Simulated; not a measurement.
# CeSi2Ru3, r2SCAN with spin-orbit coupling: a self-consistent calculation at fixed positions

Program: an electronic-structure code (development build), plane waves with its own PAW datasets. The cell is a known structure type with other elements put in, at an estimated volume. It was generated, and needn't be a real material.

## Input

Lengths are in Å, energies in eV and positions fractional. Keys for the starting density, mixing and convergence are left out.

```yaml
crystal:
  lattice:
    - [5.866458, 0.0, 0.0]
    - [-2.933229, 5.080507, 0.0]
    - [0.0, 0.0, 3.240948]
  atoms:
    - { symbol: Ce, position: [0.0, 0.0, 0.0], spin: 1, spin_axis: [0.0, 0.0, 1.0] }
    - { symbol: Si, position: [0.3333, 0.6667, 0.0] }
    - { symbol: Si, position: [0.6666, 0.3333, 0.0] }
    - { symbol: Ru, position: [0.5, 0.0, 0.5], spin: 2, spin_axis: [0.0, 0.0, 1.0] }
    - { symbol: Ru, position: [0.5, 0.5, 0.5], spin: 2, spin_axis: [0.0, 0.0, 1.0] }
    - { symbol: Ru, position: [0.0, 0.5, 0.5], spin: 2, spin_axis: [0.0, 0.0, 1.0] }
kpoints:
  mp_grid: { grid: [4, 4, 6], shift: [0.0, 0.0, 0.5] }
magnetization:
  noncollinear: true
  spin_orbit: true
scf:
  occupations: { method: fermi_dirac }
hamiltonian:
  pseudopotentials: { kind: paw_fr }
  xc: r2scan
basis:
  ecutwfc: 500
```

## Result

- Free energy: -25509.7042 eV per cell, -4251.6174 eV per atom (its zero depends on the PAW datasets)
- Energy extrapolated to zero smearing: -25509.6457 eV per cell
- Valence electrons: 68
- k-points at the start of the run: 30
- Spin: spinor wavefunctions
- Total spin moment of the cell: about (0.0, 0.0, -0.8) μB

Electrons near each atom are the smooth valence density's integral over a sphere (radii in Å: Ce 1.40, Si 1.40, Ru 1.40). The spheres may overlap, only waves up to 11 Å⁻¹ are summed, and the values aren't ionic charges. The spin moments are the program's own, under a smooth weight round each atom that overlaps its neighbours', so an atom can show some of a neighbour's spin and they needn't add up to the total.

| Atom | Electrons | Spin moment (x, y, z), μB |
|---|---|---|
| Ce 1 | 9.29 | 0.00, 0.00, -0.71 |
| Si 2 | 4.36 | 0.00, 0.00, 0.00 |
| Si 3 | 4.36 | 0.00, 0.00, 0.00 |
| Ru 4 | 15.53 | 0.00, 0.00, 0.04 |
| Ru 5 | 15.53 | 0.00, 0.00, 0.04 |
| Ru 6 | 15.53 | 0.00, 0.00, 0.04 |

Long-wave Fourier components of the smooth valence density, as its integral over the cell times exp(-iG·r), in electrons:

| h k l | d, Å | Re | Im |
|---|---|---|---|
| 0 1 0 | 5.080 | -7.59 | 0.00 |
| 1 0 0 | 5.080 | -7.59 | 0.00 |
| 1 -1 0 | 5.080 | -7.59 | 0.00 |
| 0 0 1 | 3.241 | -23.4 | 0.00 |
| 1 1 0 | 2.933 | -3.28 | 0.00 |
| 1 -2 0 | 2.933 | -3.28 | 0.00 |
| 2 -1 0 | 2.933 | -3.28 | 0.00 |
| 0 1 1 | 2.732 | 11.8 | 0.00 |
| 0 1 -1 | 2.732 | 11.8 | 0.00 |
| 1 0 1 | 2.732 | 11.8 | 0.00 |
| 1 0 -1 | 2.732 | 11.8 | 0.00 |
| 1 -1 1 | 2.732 | 11.8 | 0.00 |
| 1 -1 -1 | 2.732 | 11.8 | 0.00 |
| 0 2 0 | 2.540 | 26.9 | 0.00 |

This state isn't known to be the ground state. An open f shell has many self-consistent states, and a run often ends in a higher one.
